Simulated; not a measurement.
# As4Ag2Tb2, r2SCAN: a self-consistent calculation at fixed positions

Program: an electronic-structure code (development build), plane waves with its own PAW datasets. The cell is a known structure type with other elements put in, at an estimated volume. It was generated, and needn't be a real material.

## Input

Lengths are in Å, energies in eV and positions fractional. Keys for the starting density, mixing and convergence are left out.

```yaml
crystal:
  lattice:
    - [3.961838, 0.0, 0.0]
    - [0.0, 3.961838, 0.0]
    - [0.0, 0.0, 10.049816]
  atoms:
    - { symbol: As, position: [0.75, 0.25, 0.0] }
    - { symbol: As, position: [0.25, 0.75, 0.0] }
    - { symbol: As, position: [0.25, 0.25, 0.66203] }
    - { symbol: As, position: [0.75, 0.75, 0.33797] }
    - { symbol: Ag, position: [0.75, 0.25, 0.5] }
    - { symbol: Ag, position: [0.25, 0.75, 0.5] }
    - { symbol: Tb, position: [0.25, 0.25, 0.23719] }
    - { symbol: Tb, position: [0.75, 0.75, 0.76281] }
kpoints:
  mp_grid: { grid: [5, 5, 2], shift: [0.0, 0.0, 0.5] }
magnetization:
  spin_polarized: false
scf:
  occupations: { method: gaussian, width: 0.0264 }
  lower_state_search: standard
hamiltonian:
  pseudopotentials: { kind: paw }
  xc: r2scan
basis:
  ecutwfc: 500
```

## Result

- Free energy: -54574.8085 eV per cell, -6821.8511 eV per atom (its zero depends on the PAW datasets)
- Energy extrapolated to zero smearing: -54574.8075 eV per cell
- Valence electrons: 136
- k-points at the start of the run: 25 (the crystal's symmetry wasn't imposed)
- Spin: not polarised

Electrons near each atom are the smooth valence density's integral over a sphere (radii in Å: As 1.40, Ag 1.40, Tb 1.40). The spheres may overlap, only waves up to 11 Å⁻¹ are summed, and the values aren't ionic charges.

| Atom | Electrons |
|---|---|
| As 1 | 13.99 |
| As 2 | 13.99 |
| As 3 | 14.39 |
| As 4 | 14.39 |
| Ag 5 | 18.43 |
| Ag 6 | 18.43 |
| Tb 7 | 16.79 |
| Tb 8 | 16.79 |

Long-wave Fourier components of the smooth valence density, as the integral over the cell of the density times exp(-iG·r), in electrons:

| h k l | d, Å | Re | Im |
|---|---|---|---|
| 0 0 1 | 10.050 | -19.9 | 0.00 |
| 0 0 2 | 5.025 | 16.0 | 0.00 |
| 0 1 1 | 3.686 | -7.04 | 0.00 |
| 0 1 -1 | 3.686 | 7.04 | 0.00 |
| 1 0 1 | 3.686 | -7.02 | 0.00 |
| 1 0 -1 | 3.686 | 7.02 | 0.00 |
| 0 0 3 | 3.350 | 9.72 | 0.00 |
| 0 1 2 | 3.111 | -22.3 | 0.00 |
| 0 1 -2 | 3.111 | 22.3 | 0.00 |
| 1 0 2 | 3.111 | -22.3 | 0.00 |
| 1 0 -2 | 3.111 | 22.3 | 0.00 |
| 1 1 0 | 2.801 | 2.14 | 0.00 |
| 1 -1 0 | 2.801 | -2.14 | 0.00 |
| 1 1 1 | 2.699 | 3.56 | 0.00 |

This state isn't known to be the ground state. Spin polarisation was switched off, and a magnetic state may lie much lower.
